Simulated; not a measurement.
# Cl2Mn, PBE0: a self-consistent calculation at fixed positions

Program: an electronic-structure code (development build), plane waves with its own PAW datasets. The cell is a known structure type with other elements put in, at an estimated volume. It was generated, and needn't be a real material.

## Input

Lengths are in Å, energies in eV and positions fractional. Keys for the starting density, mixing and convergence are left out.

```yaml
crystal:
  lattice:
    - [0.0, 3.35436314, 0.0]
    - [3.48142191, -1.67718106, 0.0]
    - [0.0261842, 1.67718106, -5.83762849]
  atoms:
    - { symbol: Cl, position: [0.5, 0.75, 0.75] }
    - { symbol: Cl, position: [0.5, 0.25, 0.25] }
    - { symbol: Mn, position: [0.0, 0.0, 0.0], spin: 4.5 }
kpoints:
  mp_grid: { grid: [4, 3, 2], shift: [0, 0, 0] }
magnetization:
  spin_polarized: true
scf:
  occupations: { method: gaussian, width: 0.0357 }
hamiltonian:
  pseudopotentials: { kind: paw }
  xc: pbe0
basis:
  ecutwfc: 420
```

## Result

The hybrid ran on the mesh above. Its free energy and density were then corrected to a 6×5×3 mesh, by adding the change that a PBE run showed between the two meshes.

- Free energy: -6063.2894 eV per cell, -2021.0965 eV per atom (its zero depends on the PAW datasets)
- Valence electrons: 29
- k-points at the start of the run: 14
- Spin: collinear
- Total spin moment of the cell: about 5.0 μB

Electrons near each atom are the smooth valence density's integral over a sphere (radii in Å: Cl 1.28, Mn 1.40). The spheres may overlap, only waves up to 11 Å⁻¹ are summed, and the values aren't ionic charges. The spin moments are the program's own, from other spheres that don't overlap.

| Atom | Electrons | Spin moment, μB |
|---|---|---|
| Cl 1 | 6.30 | 0.09 |
| Cl 2 | 6.30 | 0.09 |
| Mn 3 | 14.01 | 4.38 |

Long-wave Fourier components of the smooth valence density, as the integral over the cell of the density times exp(-iG·r), in electrons:

| h k l | d, Å | Re | Im |
|---|---|---|---|
| 0 0 1 | 5.838 | 13.2 | 0.00 |
| 0 1 0 | 3.481 | 11.2 | 0.00 |
| 0 1 1 | 2.996 | 3.23 | 0.00 |
| 0 1 -1 | 2.984 | 17.3 | 0.00 |
| 1 0 1 | 2.927 | 10.1 | 0.00 |
| 1 -1 0 | 2.927 | 10.1 | 0.00 |
| 1 0 0 | 2.924 | 3.34 | 0.00 |
| 1 -1 1 | 2.924 | 3.34 | 0.00 |
| 0 0 2 | 2.919 | 3.39 | 0.00 |
| 1 0 2 | 2.389 | 13.5 | 0.00 |
| 1 -1 -1 | 2.389 | 13.5 | 0.00 |
| 1 0 -1 | 2.385 | 8.79 | 0.00 |
| 1 -1 2 | 2.385 | 8.79 | 0.00 |
| 0 1 2 | 2.242 | 8.22 | 0.00 |

This state isn't known to be the ground state. The atoms' spin moments are those before the correction to the finer mesh.
